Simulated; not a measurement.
# IPEu2, r2SCAN: a self-consistent calculation at fixed positions

Program: an electronic-structure code (development build), plane waves with its own PAW datasets. The cell matches entry 1530045 of the Crystallography Open Database, at 1.017 times its volume per atom.

## Input

Lengths are in Å, energies in eV and positions fractional. Keys for the starting density, mixing and convergence are left out.

```yaml
crystal:
  lattice:
    - [2.234935, 3.871019, 0.0]
    - [-2.234935, 3.871019, 0.0]
    - [0.0, -2.580679, 7.751801]
  atoms:
    - { symbol: I, position: [0.0, 0.0, 0.0] }
    - { symbol: P, position: [0.5, 0.5, 0.5] }
    - { symbol: Eu, position: [0.23266, 0.23266, 0.69798] }
    - { symbol: Eu, position: [0.76734, 0.76734, 0.30202] }
kpoints:
  mp_grid: { grid: [5, 5, 3], shift: [0.0, 0.0, 0.0] }
magnetization:
  spin_polarized: false
scf:
  occupations: { method: methfessel_paxton, width: 0.0651 }
hamiltonian:
  pseudopotentials: { kind: paw }
  xc: r2scan
basis:
  ecutwfc: 500
```

## Result

- Free energy: -25838.7015 eV per cell, -6459.6754 eV per atom (its zero depends on the PAW datasets)
- Energy extrapolated to zero smearing: -25838.6987 eV per cell
- Valence electrons: 56
- k-points at the start of the run: 38 (the crystal's symmetry wasn't imposed)
- Spin: not polarised

Electrons near each atom are the smooth valence density's integral over a sphere (radii in Å: I 1.40, P 1.39, Eu 1.40). The spheres may overlap, only waves up to 11 Å⁻¹ are summed, and the values aren't ionic charges.

| Atom | Electrons |
|---|---|
| I 1 | 15.13 |
| P 2 | 4.49 |
| Eu 3 | 14.70 |
| Eu 4 | 14.70 |

Long-wave Fourier components of the smooth valence density, as its integral over the cell times exp(-iG·r), in electrons:

| h k l | d, Å | Re | Im |
|---|---|---|---|
| 0 0 1 | 7.752 | 1.19 | 0.00 |
| 0 0 2 | 3.876 | -3.35 | 0.00 |
| 0 1 0 | 3.818 | 11.8 | 0.00 |
| 1 0 0 | 3.818 | 11.8 | 0.00 |
| 1 1 -1 | 3.818 | 11.8 | 0.00 |
| 0 1 -1 | 3.673 | -7.49 | 0.00 |
| 1 0 -1 | 3.673 | -7.49 | 0.00 |
| 1 1 0 | 3.673 | -7.50 | 0.00 |
| 0 1 1 | 3.222 | 31.4 | 0.00 |
| 1 0 1 | 3.222 | 31.4 | 0.00 |
| 1 1 -2 | 3.222 | 31.4 | 0.00 |
| 0 1 -2 | 2.975 | 18.2 | 0.00 |
| 1 0 -2 | 2.975 | 18.2 | 0.00 |
| 1 1 1 | 2.975 | 18.2 | 0.00 |

This state isn't known to be the ground state.
